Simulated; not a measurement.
# Os2I2, a composed functional: a self-consistent calculation at fixed positions

Program: an electronic-structure code (development build), plane waves with its own PAW datasets. The cell is a known structure type with other elements put in, at an estimated volume. It was generated, and needn't be a real material.

## Input

Lengths are in Å, energies in eV and positions fractional. Keys for the starting density, mixing and convergence are left out.

```yaml
crystal:
  lattice:
    - [0.0, 4.61151117, 0.0]
    - [4.61151117, 0.0, 0.0]
    - [2.30575508, 2.30575508, -5.43743215]
  atoms:
    - { symbol: Os, position: [0.116, 0.116, 0.768] }
    - { symbol: Os, position: [0.884, 0.884, 0.232] }
    - { symbol: I, position: [0.347, 0.347, 0.306] }
    - { symbol: I, position: [0.653, 0.653, 0.694] }
kpoints:
  mp_grid: { grid: [4, 4, 4], shift: [0.0, 0.0, 0.5] }
magnetization:
  spin_polarized: false
scf:
  occupations: { method: fermi_dirac, width: 0.0381 }
  lower_state_search: "off"
hamiltonian:
  pseudopotentials: { kind: paw }
  xc: { exchange: { slater: 0.75, rpbe: 0.25 }, correlation: pbe }
basis:
  ecutwfc: 420
```

## Result

- Free energy: -36937.9648 eV per cell, -9234.4912 eV per atom (its zero depends on the PAW datasets)
- Energy extrapolated to zero smearing: -36937.9381 eV per cell
- Valence electrons: 66
- k-points at the start of the run: 11
- Spin: not polarised

Electrons near each atom are the smooth valence density's integral over a sphere (radii in Å: Os 1.40, I 1.40). The spheres may overlap, only waves up to 11 Å⁻¹ are summed, and the values aren't ionic charges.

| Atom | Electrons |
|---|---|
| Os 1 | 14.52 |
| Os 2 | 14.52 |
| I 3 | 15.01 |
| I 4 | 15.01 |

Long-wave Fourier components of the smooth valence density, as its integral over the cell times exp(-iG·r), in electrons:

| h k l | d, Å | Re | Im |
|---|---|---|---|
| 0 0 1 | 5.437 | -6.64 | 0.00 |
| 0 1 0 | 4.246 | 3.16 | 0.00 |
| 0 1 1 | 4.246 | 3.16 | 0.00 |
| 1 0 0 | 4.246 | 3.16 | 0.00 |
| 1 0 1 | 4.246 | 3.16 | 0.00 |
| 1 1 1 | 3.261 | 40.9 | 0.00 |
| 1 -1 0 | 3.261 | 40.9 | 0.00 |
| 0 1 2 | 2.850 | 8.69 | 0.00 |
| 1 0 2 | 2.850 | 8.69 | 0.00 |
| 0 1 -1 | 2.850 | 8.69 | 0.00 |
| 1 0 -1 | 2.850 | 8.69 | 0.00 |
| 1 1 0 | 2.796 | -4.62 | 0.00 |
| 1 1 2 | 2.796 | -4.62 | 0.00 |
| 1 -1 1 | 2.796 | -4.62 | 0.00 |

This state isn't known to be the ground state.
